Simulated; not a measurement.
# Tm2O2F2, LDA: a self-consistent calculation at fixed positions

Program: an electronic-structure code (development build), plane waves with its own PAW datasets. The cell is a known structure type with other elements put in, at an estimated volume. It was generated, and needn't be a real material.

## Input

Lengths are in Å, energies in eV and positions fractional. Keys for the starting density, mixing and convergence are left out.

```yaml
crystal:
  lattice:
    - [3.91543086, 0.0, 0.0]
    - [0.0, 3.91543086, 0.0]
    - [0.0, 0.0, 5.60085557]
  atoms:
    - { symbol: Tm, position: [0.0, 0.5, 0.778], spin: 2, spin_axis: [1.0, 0.0, 0.0] }
    - { symbol: Tm, position: [0.5, 0.0, 0.222], spin: 2, spin_axis: [-0.5, 0.86602, 0.0] }
    - { symbol: O, position: [0.0, 0.0, 0.5] }
    - { symbol: O, position: [0.5, 0.5, 0.5] }
    - { symbol: F, position: [0.0, 0.0, 0.0] }
    - { symbol: F, position: [0.5, 0.5, 0.0] }
kpoints:
  mp_grid: { grid: [5, 5, 3], shift: [0.0, 0.0, 0.0] }
magnetization:
  noncollinear: true
  spin_orbit: false
scf:
  occupations: { method: fermi_dirac }
hamiltonian:
  pseudopotentials: { kind: paw }
  xc: lda
basis:
  ecutwfc: 420
```

## Result

- Free energy: -28070.5610 eV per cell, -4678.4268 eV per atom (its zero depends on the PAW datasets)
- Energy extrapolated to zero smearing: -28070.2582 eV per cell
- Valence electrons: 72
- k-points at the start of the run: 12
- Spin: spinor wavefunctions
- Total spin moment of the cell: about (0.0, 0.0, 0.0) μB

Electrons near each atom are the smooth valence density's integral over a sphere (radii in Å: Tm 1.40, O 0.95, F 0.96). The spheres may overlap, only waves up to 11 Å⁻¹ are summed, and the values aren't ionic charges. The spin moments are the program's own, under a smooth weight round each atom that overlaps its neighbours', so an atom can show some of a neighbour's spin and they needn't add up to the total.

| Atom | Electrons | Spin moment (x, y, z), μB |
|---|---|---|
| Tm 1 | 20.80 | 1.32, -0.77, 0.00 |
| Tm 2 | 20.80 | -1.33, 0.76, 0.00 |
| O 3 | 5.47 | 0.00, 0.00, 0.00 |
| O 4 | 5.47 | 0.00, 0.00, 0.00 |
| F 5 | 6.73 | 0.00, 0.00, 0.00 |
| F 6 | 6.73 | 0.00, 0.00, 0.00 |

Long-wave Fourier components of the smooth valence density, as the integral over the cell of the density times exp(-iG·r), in electrons:

| h k l | d, Å | Re | Im |
|---|---|---|---|
| 0 0 1 | 5.601 | 8.57 | 0.00 |
| 0 1 1 | 3.209 | 0.00 | -32.1 |
| 0 1 -1 | 3.209 | 0.00 | 32.1 |
| 1 0 1 | 3.209 | 0.00 | 32.1 |
| 1 0 -1 | 3.209 | 0.00 | -32.1 |
| 0 0 2 | 2.800 | -9.27 | 0.00 |
| 1 1 0 | 2.769 | -11.0 | 0.00 |
| 1 -1 0 | 2.769 | -11.0 | 0.00 |
| 1 1 1 | 2.482 | -2.86 | 0.00 |
| 1 1 -1 | 2.482 | -2.86 | 0.00 |
| 1 -1 1 | 2.482 | -2.86 | 0.00 |
| 1 -1 -1 | 2.482 | -2.86 | 0.00 |
| 0 1 2 | 2.278 | 0.00 | -9.19 |
| 0 1 -2 | 2.278 | 0.00 | 9.19 |

A later search on this cell and these settings reached a state 7.5 meV per atom lower, so the state above isn't the ground state. An open f shell has many self-consistent states, and a run often ends in a higher one.
